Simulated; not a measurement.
# Hg4Al4La6, a composed functional: a self-consistent calculation at fixed positions

Program: an electronic-structure code (development build), plane waves with its own PAW datasets. The cell is a known structure type with other elements put in, at an estimated volume. It was generated, and needn't be a real material.

## Input

Lengths are in Å, energies in eV and positions fractional. Keys for the starting density, mixing and convergence are left out.

```yaml
crystal:
  lattice:
    - [0.0, 4.022731, 0.0]
    - [9.189743, -2.011365, 0.0]
    - [-3.180967, 2.011365, -9.809283]
  atoms:
    - { symbol: Hg, position: [0.57516, 0.98286, 0.83254] }
    - { symbol: Hg, position: [0.42484, 0.01714, 0.16746] }
    - { symbol: Al, position: [0.07274, 0.61374, 0.46826] }
    - { symbol: Al, position: [0.92726, 0.38626, 0.53174] }
    - { symbol: La, position: [0.46514, 0.62346, 0.69318] }
    - { symbol: La, position: [0.53486, 0.37654, 0.30682] }
    - { symbol: La, position: [0.1689, 0.94798, 0.61018] }
    - { symbol: La, position: [0.8311, 0.05202, 0.38982] }
    - { symbol: La, position: [0.24622, 0.68896, 0.19652] }
    - { symbol: La, position: [0.75378, 0.31104, 0.80348] }
    - { symbol: Hg, position: [0.85877, 0.65994, 0.9424] }
    - { symbol: Hg, position: [0.14123, 0.34006, 0.0576] }
    - { symbol: Al, position: [0.65929, 0.73369, 0.41511] }
    - { symbol: Al, position: [0.34071, 0.26631, 0.58489] }
kpoints:
  mp_grid: { grid: [5, 2, 2], shift: [0.0, 0.5, 0.0] }
magnetization:
  spin_polarized: false
scf:
  occupations: { method: fermi_dirac, width: 0.0245 }
  lower_state_search: "off"
hamiltonian:
  pseudopotentials: { kind: paw }
  xc: { exchange: r2scan, correlation: pbe }
basis:
  ecutwfc: 500
```

## Result

- Free energy: -95051.2085 eV per cell, -6789.3720 eV per atom (its zero depends on the PAW datasets)
- Energy extrapolated to zero smearing: -95051.1944 eV per cell
- Valence electrons: 158
- k-points at the start of the run: 10
- Spin: not polarised

Electrons near each atom are the smooth valence density's integral over a sphere (radii in Å: Hg 1.40, Al 1.40, La 1.40). The spheres may overlap, only waves up to 11 Å⁻¹ are summed, and the values aren't ionic charges.

| Atom | Electrons |
|---|---|
| Hg 1 | 18.66 |
| Hg 2 | 18.66 |
| Al 3 | 2.61 |
| Al 4 | 2.61 |
| La 5 | 8.32 |
| La 6 | 8.32 |
| La 7 | 8.39 |
| La 8 | 8.39 |
| La 9 | 8.29 |
| La 10 | 8.29 |
| Hg 11 | 18.65 |
| Hg 12 | 18.65 |
| Al 13 | 2.52 |
| Al 14 | 2.52 |

Long-wave Fourier components of the smooth valence density, as its integral over the cell times exp(-iG·r), in electrons:

| h k l | d, Å | Re | Im |
|---|---|---|---|
| 0 0 1 | 9.809 | 29.1 | 0.00 |
| 0 1 0 | 8.742 | 10.1 | 0.00 |
| 0 1 -1 | 7.836 | 3.74 | 0.00 |
| 0 1 1 | 5.710 | -17.3 | 0.00 |
| 0 1 -2 | 4.983 | -12.0 | 0.00 |
| 0 0 2 | 4.905 | -6.48 | 0.00 |
| 0 2 -1 | 4.548 | -8.39 | 0.00 |
| 0 2 0 | 4.371 | 16.3 | 0.00 |
| 0 2 -2 | 3.918 | -25.5 | 0.00 |
| 1 0 0 | 3.896 | -12.1 | 0.00 |
| 1 -1 1 | 3.896 | -12.1 | 0.00 |
| 0 1 2 | 3.806 | -23.8 | 0.00 |
| 1 0 1 | 3.794 | -17.7 | 0.00 |
| 1 -1 0 | 3.794 | -17.7 | 0.00 |

This state isn't known to be the ground state.
